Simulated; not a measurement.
# Te4F8, PBE: a self-consistent calculation at fixed positions

Program: an electronic-structure code (development build), plane waves with its own PAW datasets. The cell is a known structure type with other elements put in, then strained and with its atoms displaced. It was generated, and needn't be a real material.

## Input

Lengths are in Å, energies in eV and positions fractional. Keys for the starting density, mixing and convergence are left out.

```yaml
crystal:
  lattice:
    - [6.779269, -0.062044, 0.120397]
    - [-0.073851, 7.862952, -0.072246]
    - [-1.187378, -0.040315, 5.695554]
  atoms:
    - { symbol: Te, position: [0.624044, 0.06418, 0.488002] }
    - { symbol: Te, position: [0.858984, 0.573015, 0.996387] }
    - { symbol: Te, position: [0.362725, 0.925952, 0.49761] }
    - { symbol: Te, position: [0.135727, 0.442659, 0.994762] }
    - { symbol: F, position: [0.736648, 0.191624, 0.67196] }
    - { symbol: F, position: [0.768541, 0.698027, 0.814994] }
    - { symbol: F, position: [0.277328, 0.791241, 0.320834] }
    - { symbol: F, position: [0.226815, 0.29205, 0.171757] }
    - { symbol: F, position: [0.74858, 0.045701, 0.287442] }
    - { symbol: F, position: [0.753796, 0.53108, 0.22594] }
    - { symbol: F, position: [0.251343, 0.956379, 0.731739] }
    - { symbol: F, position: [0.235376, 0.45299, 0.783589] }
kpoints:
  mp_grid: { grid: [3, 3, 3], shift: [0.5, 0.0, 0.5] }
magnetization:
  spin_polarized: false
scf:
  occupations: { method: fermi_dirac }
  lower_state_search: "off"
hamiltonian:
  pseudopotentials: { kind: paw }
  xc: pbe
basis:
  ecutwfc: 420
```

## Result

- Free energy: -34338.5836 eV per cell, -2861.5486 eV per atom (its zero depends on the PAW datasets)
- Energy extrapolated to zero smearing: -34338.4607 eV per cell
- Valence electrons: 120
- k-points at the start of the run: 14
- Spin: not polarised

Electrons near each atom are the smooth valence density's integral over a sphere (radii in Å: Te 1.40, F 0.96). The spheres may overlap, only waves up to 11 Å⁻¹ are summed, and the values aren't ionic charges.

| Atom | Electrons |
|---|---|
| Te 1 | 17.73 |
| Te 2 | 17.31 |
| Te 3 | 17.38 |
| Te 4 | 17.40 |
| F 5 | 7.12 |
| F 6 | 7.20 |
| F 7 | 7.22 |
| F 8 | 6.96 |
| F 9 | 7.06 |
| F 10 | 6.92 |
| F 11 | 6.89 |
| F 12 | 7.18 |

Long-wave Fourier components of the smooth valence density, as its integral over the cell times exp(-iG·r), in electrons:

| h k l | d, Å | Re | Im |
|---|---|---|---|
| 0 1 0 | 7.861 | -0.16 | 1.46 |
| 1 0 0 | 6.660 | -0.36 | -0.42 |
| 0 0 1 | 5.715 | -0.04 | -0.40 |
| 1 -1 0 | 5.137 | -33.6 | 0.04 |
| 1 1 0 | 5.028 | -32.5 | -0.74 |
| 1 0 -1 | 4.803 | 32.0 | -2.88 |
| 0 1 -1 | 4.662 | -51.6 | 1.12 |
| 0 1 1 | 4.584 | -52.8 | -0.88 |
| 1 -1 -1 | 4.100 | 23.0 | -2.36 |
| 1 1 -1 | 4.098 | -22.4 | 1.92 |
| 1 0 1 | 3.985 | 34.7 | 1.00 |
| 0 2 0 | 3.930 | 31.3 | -1.40 |
| 1 -1 1 | 3.591 | 26.4 | 0.30 |
| 1 1 1 | 3.518 | -24.8 | -0.84 |

This state isn't known to be the ground state.
